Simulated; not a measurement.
# H8K4As4, r2SCAN: a self-consistent calculation at fixed positions

Program: an electronic-structure code (development build), plane waves with its own PAW datasets. The cell is a known structure type with other elements put in, then strained and with its atoms displaced. It was generated, and needn't be a real material.

## Input

Lengths are in Å, energies in eV and positions fractional. Keys for the starting density, mixing and convergence are left out.

```yaml
crystal:
  lattice:
    - [6.96419, 0.010667, -0.01127]
    - [0.011158, 7.27803, -0.004583]
    - [-0.008497, -0.003303, 5.249208]
  atoms:
    - { symbol: H, position: [0.298206, 0.044563, 0.245999] }
    - { symbol: H, position: [0.706795, 0.963499, 0.764311] }
    - { symbol: H, position: [0.26218, 0.443046, 0.739436] }
    - { symbol: H, position: [0.7074, 0.571789, 0.282434] }
    - { symbol: K, position: [0.368571, 0.390041, 0.268251] }
    - { symbol: K, position: [0.625613, 0.585198, 0.746483] }
    - { symbol: K, position: [0.378951, 0.101636, 0.748632] }
    - { symbol: K, position: [0.624234, 0.899509, 0.24574] }
    - { symbol: H, position: [0.287818, 0.744641, 0.967584] }
    - { symbol: H, position: [0.725289, 0.255003, 0.488508] }
    - { symbol: H, position: [0.722946, 0.25876, 0.014295] }
    - { symbol: H, position: [0.272395, 0.744915, 0.539585] }
    - { symbol: As, position: [0.139918, 0.889341, 0.260892] }
    - { symbol: As, position: [0.856671, 0.121561, 0.718981] }
    - { symbol: As, position: [0.149455, 0.61522, 0.752379] }
    - { symbol: As, position: [0.869309, 0.375656, 0.265207] }
kpoints:
  mp_grid: { grid: [3, 3, 4], shift: [0.5, 0.0, 0.5] }
magnetization:
  spin_polarized: false
scf:
  occupations: { method: fermi_dirac }
  lower_state_search: "off"
hamiltonian:
  pseudopotentials: { kind: paw }
  xc: r2scan
basis:
  ecutwfc: 500
```

## Result

- Free energy: -25752.5629 eV per cell, -1609.5352 eV per atom (its zero depends on the PAW datasets)
- Energy extrapolated to zero smearing: -25752.5367 eV per cell
- Valence electrons: 104
- k-points at the start of the run: 18
- Spin: not polarised

Electrons near each atom are the smooth valence density's integral over a sphere (radii in Å: H 0.66, K 1.40, As 1.40). The spheres may overlap, only waves up to 11 Å⁻¹ are summed, and the values aren't ionic charges.

| Atom | Electrons |
|---|---|
| H 1 | 0.71 |
| H 2 | 0.71 |
| H 3 | 0.76 |
| H 4 | 0.64 |
| K 5 | 7.86 |
| K 6 | 7.87 |
| K 7 | 7.88 |
| K 8 | 7.88 |
| H 9 | 0.60 |
| H 10 | 0.65 |
| H 11 | 0.59 |
| H 12 | 0.63 |
| As 13 | 14.06 |
| As 14 | 14.12 |
| As 15 | 14.33 |
| As 16 | 14.00 |

Long-wave Fourier components of the smooth valence density, as its integral over the cell times exp(-iG·r), in electrons:

| h k l | d, Å | Re | Im |
|---|---|---|---|
| 0 1 0 | 7.278 | 0.30 | -2.25 |
| 1 0 0 | 6.964 | 11.8 | -0.91 |
| 0 0 1 | 5.249 | -5.37 | 0.06 |
| 1 1 0 | 5.039 | 17.5 | -0.40 |
| 1 -1 0 | 5.024 | -17.8 | 1.48 |
| 0 1 -1 | 4.260 | -0.17 | 4.40 |
| 0 1 1 | 4.255 | -1.03 | 0.61 |
| 1 0 -1 | 4.198 | -2.27 | -0.13 |
| 1 0 1 | 4.185 | -2.06 | -3.14 |
| 1 1 -1 | 3.641 | 12.7 | -1.22 |
| 0 2 0 | 3.639 | 11.0 | 0.31 |
| 1 -1 -1 | 3.632 | 14.4 | 0.41 |
| 1 1 1 | 3.630 | -18.9 | 2.47 |
| 1 -1 1 | 3.627 | -14.1 | -2.42 |

This state isn't known to be the ground state.
